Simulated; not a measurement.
# CoW2B2, a composed functional: a self-consistent calculation at fixed positions

Program: an electronic-structure code (development build), plane waves with its own PAW datasets. The cell is strained, with displaced atoms. It was generated, and needn't be a real material.

## Input

Lengths are in Å, energies in eV and positions fractional. Keys for the starting density, mixing and convergence are left out.

```yaml
crystal:
  lattice:
    - [-0.009232, 0.006959, 3.094879]
    - [3.417007, -2.215885, 1.532162]
    - [3.422051, 2.209393, -1.552721]
  atoms:
    - { symbol: Co, position: [0.014596, 0.998659, 0.024113] }
    - { symbol: W, position: [0.536883, 0.717501, 0.724671] }
    - { symbol: W, position: [0.469637, 0.319205, 0.245761] }
    - { symbol: B, position: [0.722635, 0.73826, 0.270748] }
    - { symbol: B, position: [0.209269, 0.275944, 0.718839] }
kpoints:
  mp_grid: { grid: [5, 3, 3], shift: [0, 0, 0] }
magnetization:
  spin_polarized: false
scf:
  occupations: { method: fermi_dirac }
hamiltonian:
  pseudopotentials: { kind: paw }
  xc: { exchange: pbe, correlation: pbe, exx: { coeff: 0.105 } }
basis:
  ecutwfc: 420
```

## Result

The hybrid ran on the mesh above. Its free energy and density were then corrected to a 7×5×5 mesh, by adding the change that a PBE run showed between the two meshes.

- Free energy: -26205.7869 eV per cell, -5241.1574 eV per atom (its zero depends on the PAW datasets)
- Valence electrons: 51
- k-points at the start of the run: 23
- Spin: not polarised

Electrons near each atom are the smooth valence density's integral over a sphere (radii in Å: Co 1.39, W 1.40, B 1.15). The spheres may overlap, only waves up to 11 Å⁻¹ are summed, and the values aren't ionic charges.

| Atom | Electrons |
|---|---|
| Co 1 | 18.59 |
| W 2 | 13.11 |
| W 3 | 13.16 |
| B 4 | 3.67 |
| B 5 | 3.42 |

Long-wave Fourier components of the smooth valence density, as its integral over the cell times exp(-iG·r), in electrons:

| h k l | d, Å | Re | Im |
|---|---|---|---|
| 0 1 0 | 3.723 | 7.83 | 0.82 |
| 0 0 1 | 3.716 | 12.0 | -2.25 |
| 0 1 1 | 3.420 | 1.04 | -1.62 |
| 1 0 -1 | 2.826 | 13.5 | -0.20 |
| 1 1 0 | 2.813 | 11.1 | -1.69 |
| 1 0 0 | 2.543 | -0.03 | -0.80 |
| 1 1 -1 | 2.532 | 0.52 | 3.56 |
| 0 1 -1 | 2.216 | 17.7 | -0.10 |
| 1 -1 -1 | 2.046 | 16.4 | 0.51 |
| 1 0 -2 | 2.039 | 17.2 | 0.54 |
| 1 1 1 | 2.035 | 17.4 | -2.59 |
| 1 2 0 | 2.031 | 16.9 | -2.50 |
| 0 2 1 | 2.029 | 14.7 | -1.99 |
| 0 1 2 | 2.026 | 12.5 | -2.59 |

This state isn't known to be the ground state.
